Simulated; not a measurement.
# F10Ag2B2, PBE: a self-consistent calculation at fixed positions

Program: an electronic-structure code (development build), plane waves with its own PAW datasets. The cell is strained, with displaced atoms. It was generated, and needn't be a real material.

## Input

Lengths are in Å, energies in eV and positions fractional. Keys for the starting density, mixing and convergence are left out.

```yaml
crystal:
  lattice:
    - [6.50368, -0.015952, 0.003831]
    - [-0.015952, 6.487155, 0.014056]
    - [0.002294, 0.008416, 3.884553]
  atoms:
    - { symbol: F, position: [0.30937, 0.598774, 0.179433] }
    - { symbol: F, position: [0.916033, 0.322206, 0.196509] }
    - { symbol: F, position: [0.178255, 0.901912, 0.174521] }
    - { symbol: F, position: [0.592482, 0.189025, 0.202888] }
    - { symbol: F, position: [0.682317, 0.409875, 0.81112] }
    - { symbol: F, position: [0.088846, 0.685538, 0.806714] }
    - { symbol: F, position: [0.812756, 0.086657, 0.795315] }
    - { symbol: F, position: [0.408832, 0.811809, 0.804838] }
    - { symbol: F, position: [0.249628, 0.252324, 0.698696] }
    - { symbol: F, position: [0.760984, 0.751941, 0.304474] }
    - { symbol: Ag, position: [0.242275, 0.250835, 0.176103] }
    - { symbol: Ag, position: [0.745513, 0.748801, 0.812696] }
    - { symbol: B, position: [0.249651, 0.73902, 0.987636] }
    - { symbol: B, position: [0.748896, 0.24877, 0.989756] }
kpoints:
  mp_grid: { grid: [3, 3, 5], shift: [0.5, 0.0, 0.0] }
magnetization:
  spin_polarized: false
scf:
  occupations: { method: fermi_dirac }
  lower_state_search: "off"
hamiltonian:
  pseudopotentials: { kind: paw }
  xc: pbe
basis:
  ecutwfc: 420
```

## Result

- Free energy: -23576.1438 eV per cell, -1684.0103 eV per atom (its zero depends on the PAW datasets)
- Energy extrapolated to zero smearing: -23576.0972 eV per cell
- Valence electrons: 114
- k-points at the start of the run: 23
- Spin: not polarised

Electrons near each atom are the smooth valence density's integral over a sphere (radii in Å: F 0.96, Ag 1.40, B 1.15). The spheres may overlap, only waves up to 11 Å⁻¹ are summed, and the values aren't ionic charges.

| Atom | Electrons |
|---|---|
| F 1 | 6.99 |
| F 2 | 6.83 |
| F 3 | 6.89 |
| F 4 | 6.87 |
| F 5 | 6.90 |
| F 6 | 6.93 |
| F 7 | 6.87 |
| F 8 | 6.90 |
| F 9 | 6.76 |
| F 10 | 6.74 |
| Ag 11 | 18.21 |
| Ag 12 | 18.18 |
| B 13 | 8.12 |
| B 14 | 6.71 |

Long-wave Fourier components of the smooth valence density, as its integral over the cell times exp(-iG·r), in electrons:

| h k l | d, Å | Re | Im |
|---|---|---|---|
| 1 0 0 | 6.504 | 1.36 | -0.15 |
| 0 1 0 | 6.487 | -0.78 | 0.86 |
| 1 -1 0 | 4.604 | 14.7 | 0.79 |
| 1 1 0 | 4.582 | -14.8 | 0.11 |
| 0 0 1 | 3.885 | 28.4 | 1.08 |
| 0 1 1 | 3.339 | -22.4 | 0.72 |
| 1 0 1 | 3.337 | -21.0 | -4.22 |
| 1 0 -1 | 3.333 | 21.6 | -0.65 |
| 0 1 -1 | 3.326 | 21.0 | 0.08 |
| 2 0 0 | 3.252 | -45.6 | -2.37 |
| 0 2 0 | 3.244 | -46.9 | 0.57 |
| 1 -1 -1 | 2.972 | -2.34 | -1.01 |
| 1 1 1 | 2.969 | 3.75 | -0.69 |
| 1 -1 1 | 2.966 | -3.02 | 0.84 |

This state isn't known to be the ground state.
